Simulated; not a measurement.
# STe, a composed functional: a self-consistent calculation at fixed positions

Program: an electronic-structure code (development build), plane waves with its own PAW datasets. The cell is a known structure type with other elements put in, at an estimated volume. It was generated, and needn't be a real material.

## Input

Lengths are in Å, energies in eV and positions fractional. Keys for the starting density, mixing and convergence are left out.

```yaml
crystal:
  lattice:
    - [3.829035, 0.0, 0.0]
    - [-1.914518, 3.316047, 0.0]
    - [0.0, 0.0, 3.657586]
  atoms:
    - { symbol: S, position: [0.3333, 0.6667, 0.5] }
    - { symbol: Te, position: [0.0, 0.0, 0.0] }
kpoints:
  mp_grid: { grid: [5, 5, 5], shift: [0.0, 0.0, 0.0] }
magnetization:
  spin_polarized: false
scf:
  occupations: { method: fermi_dirac }
  lower_state_search: "off"
hamiltonian:
  pseudopotentials: { kind: paw }
  xc: { exchange: r2scan, correlation: pbesol }
basis:
  ecutwfc: 500
```

## Result

- Free energy: -7911.5136 eV per cell, -3955.7568 eV per atom (its zero depends on the PAW datasets)
- Energy extrapolated to zero smearing: -7911.4782 eV per cell
- Valence electrons: 22
- k-points at the start of the run: 27
- Spin: not polarised

Electrons near each atom are the smooth valence density's integral over a sphere (radii in Å: S 1.32, Te 1.40). The spheres may overlap, only waves up to 11 Å⁻¹ are summed, and the values aren't ionic charges.

| Atom | Electrons |
|---|---|
| S 1 | 5.18 |
| Te 2 | 13.90 |

Long-wave Fourier components of the smooth valence density, as its integral over the cell times exp(-iG·r), in electrons:

| h k l | d, Å | Re | Im |
|---|---|---|---|
| 0 0 1 | 3.658 | 7.44 | 0.00 |
| 0 1 0 | 3.316 | 8.56 | 2.61 |
| 1 0 0 | 3.316 | 8.56 | -2.61 |
| 1 -1 0 | 3.316 | 8.56 | 2.61 |
| 0 1 1 | 2.457 | 8.53 | -1.44 |
| 0 1 -1 | 2.457 | 8.53 | -1.44 |
| 1 0 1 | 2.457 | 8.53 | 1.44 |
| 1 0 -1 | 2.457 | 8.53 | 1.44 |
| 1 -1 1 | 2.457 | 8.53 | -1.44 |
| 1 -1 -1 | 2.457 | 8.53 | -1.44 |
| 1 1 0 | 1.915 | 6.20 | 0.00 |
| 1 -2 0 | 1.915 | 6.20 | 0.00 |
| 2 -1 0 | 1.915 | 6.20 | 0.00 |
| 0 0 2 | 1.829 | 5.74 | 0.00 |

This state isn't known to be the ground state.
